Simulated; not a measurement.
# Si4Mg2Y4, PBEsol: a self-consistent calculation at fixed positions

Program: an electronic-structure code (development build), plane waves with its own PAW datasets. The cell is a known structure type with other elements put in, at an estimated volume. It was generated, and needn't be a real material.

## Input

Lengths are in Å, energies in eV and positions fractional. Keys for the starting density, mixing and convergence are left out.

```yaml
crystal:
  lattice:
    - [7.030241, 0.0, 0.0]
    - [0.0, 7.030241, 0.0]
    - [0.0, 0.0, 4.129435]
  atoms:
    - { symbol: Si, position: [0.12245, 0.62245, 0.5] }
    - { symbol: Si, position: [0.37755, 0.12245, 0.5] }
    - { symbol: Si, position: [0.87755, 0.37755, 0.5] }
    - { symbol: Si, position: [0.62245, 0.87755, 0.5] }
    - { symbol: Mg, position: [0.0, 0.0, 0.5] }
    - { symbol: Mg, position: [0.5, 0.5, 0.5] }
    - { symbol: "Y", position: [0.17746, 0.32254, 0.0] }
    - { symbol: "Y", position: [0.67746, 0.17746, 0.0] }
    - { symbol: "Y", position: [0.82254, 0.67746, 0.0] }
    - { symbol: "Y", position: [0.32254, 0.82254, 0.0] }
kpoints:
  mp_grid: { grid: [3, 3, 4], shift: [0.0, 0.0, 0.5] }
magnetization:
  spin_polarized: false
scf:
  occupations: { method: fermi_dirac }
  lower_state_search: "off"
hamiltonian:
  pseudopotentials: { kind: paw }
  xc: pbesol
basis:
  ecutwfc: 420
```

## Result

- Free energy: -21498.1795 eV per cell, -2149.8180 eV per atom (its zero depends on the PAW datasets)
- Energy extrapolated to zero smearing: -21498.1210 eV per cell
- Valence electrons: 80
- k-points at the start of the run: 6
- Spin: not polarised

Electrons near each atom are the smooth valence density's integral over a sphere (radii in Å: Si 1.40, Mg 1.40, Y 1.40). The spheres may overlap, only waves up to 11 Å⁻¹ are summed, and the values aren't ionic charges.

| Atom | Electrons |
|---|---|
| Si 1 | 3.47 |
| Si 2 | 3.47 |
| Si 3 | 3.47 |
| Si 4 | 3.47 |
| Mg 5 | 9.06 |
| Mg 6 | 9.06 |
| Y 7 | 8.99 |
| Y 8 | 8.99 |
| Y 9 | 8.99 |
| Y 10 | 8.99 |

Long-wave Fourier components of the smooth valence density, as its integral over the cell times exp(-iG·r), in electrons:

| h k l | d, Å | Re | Im |
|---|---|---|---|
| 1 1 0 | 4.971 | 5.51 | 0.00 |
| 1 -1 0 | 4.971 | 5.51 | 0.00 |
| 0 0 1 | 4.129 | 4.09 | 0.00 |
| 0 2 0 | 3.515 | 0.22 | 0.00 |
| 2 0 0 | 3.515 | 0.22 | 0.00 |
| 1 1 1 | 3.176 | -16.3 | 0.00 |
| 1 1 -1 | 3.176 | -16.3 | 0.00 |
| 1 -1 1 | 3.176 | -16.3 | 0.00 |
| 1 -1 -1 | 3.176 | -16.3 | 0.00 |
| 1 2 0 | 3.144 | 12.1 | 0.00 |
| 1 -2 0 | 3.144 | -12.1 | 0.00 |
| 2 1 0 | 3.144 | -12.1 | 0.00 |
| 2 -1 0 | 3.144 | 12.1 | 0.00 |
| 0 2 1 | 2.677 | -24.6 | 0.00 |

This state isn't known to be the ground state.
